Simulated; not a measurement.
# Cm2As2, PBE +U: a self-consistent calculation at fixed positions

Program: an electronic-structure code (development build), plane waves with its own PAW datasets. The cell is a known structure type with other elements put in, at an estimated volume. It was generated, and needn't be a real material.

## Input

Lengths are in Å, energies in eV and positions fractional. Keys for the starting density, mixing and convergence are left out.

```yaml
crystal:
  lattice:
    - [2.99542928, 2.99542928, 0.0]
    - [-2.99542928, 2.99542928, 0.0]
    - [0.0, 0.0, 5.99085855]
  atoms:
    - { symbol: Cm, position: [0.0, 0.0, 0.0], spin: 7.0 }
    - { symbol: Cm, position: [0.5, 0.5, 0.5], spin: 7.0 }
    - { symbol: As, position: [0.0, 0.0, 0.5] }
    - { symbol: As, position: [0.5, 0.5, 0.0] }
kpoints:
  mp_grid: { grid: [4, 4, 3], shift: [0.5, 0.5, 0.0] }
magnetization:
  spin_polarized: true
scf:
  occupations: { method: gaussian, width: 0.0454 }
hamiltonian:
  pseudopotentials: { kind: paw }
  xc: pbe
  hubbard:
    projectors: all-electron-ortho-atomic
    sites: [{ species: Cm, l: f, u_eff: 7.0 }]
basis:
  ecutwfc: 420
```

## Result

- Free energy: -42105.4796 eV per cell, -10526.3699 eV per atom (its zero depends on the PAW datasets)
- Energy extrapolated to zero smearing: -42105.4786 eV per cell
- Valence electrons: 66
- k-points at the start of the run: 6
- Spin: collinear
- Total spin moment of the cell: about 14.0 μB

Electrons near each atom are the smooth valence density's integral over a sphere (radii in Å: Cm 1.40, As 1.40). The spheres may overlap, only waves up to 11 Å⁻¹ are summed, and the values aren't ionic charges. The spin moments are the program's own, from other spheres that don't overlap.

| Atom | Electrons | Spin moment, μB |
|---|---|---|
| Cm 1 | 15.26 | 6.88 |
| Cm 2 | 15.26 | 6.88 |
| As 3 | 14.23 | -0.15 |
| As 4 | 14.23 | -0.15 |

Long-wave Fourier components of the smooth valence density, as its integral over the cell times exp(-iG·r), in electrons:

| h k l | d, Å | Re | Im |
|---|---|---|---|
| 0 1 1 | 3.459 | -0.42 | 0.00 |
| 0 1 -1 | 3.459 | -0.42 | 0.00 |
| 1 0 1 | 3.459 | -0.42 | 0.00 |
| 1 0 -1 | 3.459 | -0.42 | 0.00 |
| 1 1 0 | 2.995 | 39.2 | 0.00 |
| 1 -1 0 | 2.995 | 39.2 | 0.00 |
| 0 0 2 | 2.995 | 39.2 | 0.00 |
| 0 2 0 | 2.118 | 27.1 | 0.00 |
| 2 0 0 | 2.118 | 27.1 | 0.00 |
| 1 1 2 | 2.118 | 27.1 | 0.00 |
| 1 1 -2 | 2.118 | 27.1 | 0.00 |
| 1 -1 2 | 2.118 | 27.1 | 0.00 |
| 1 -1 -2 | 2.118 | 27.1 | 0.00 |
| 1 2 1 | 1.806 | -3.70 | 0.00 |

This state isn't known to be the ground state. An open f shell has many self-consistent states, and a run often ends in a higher one.
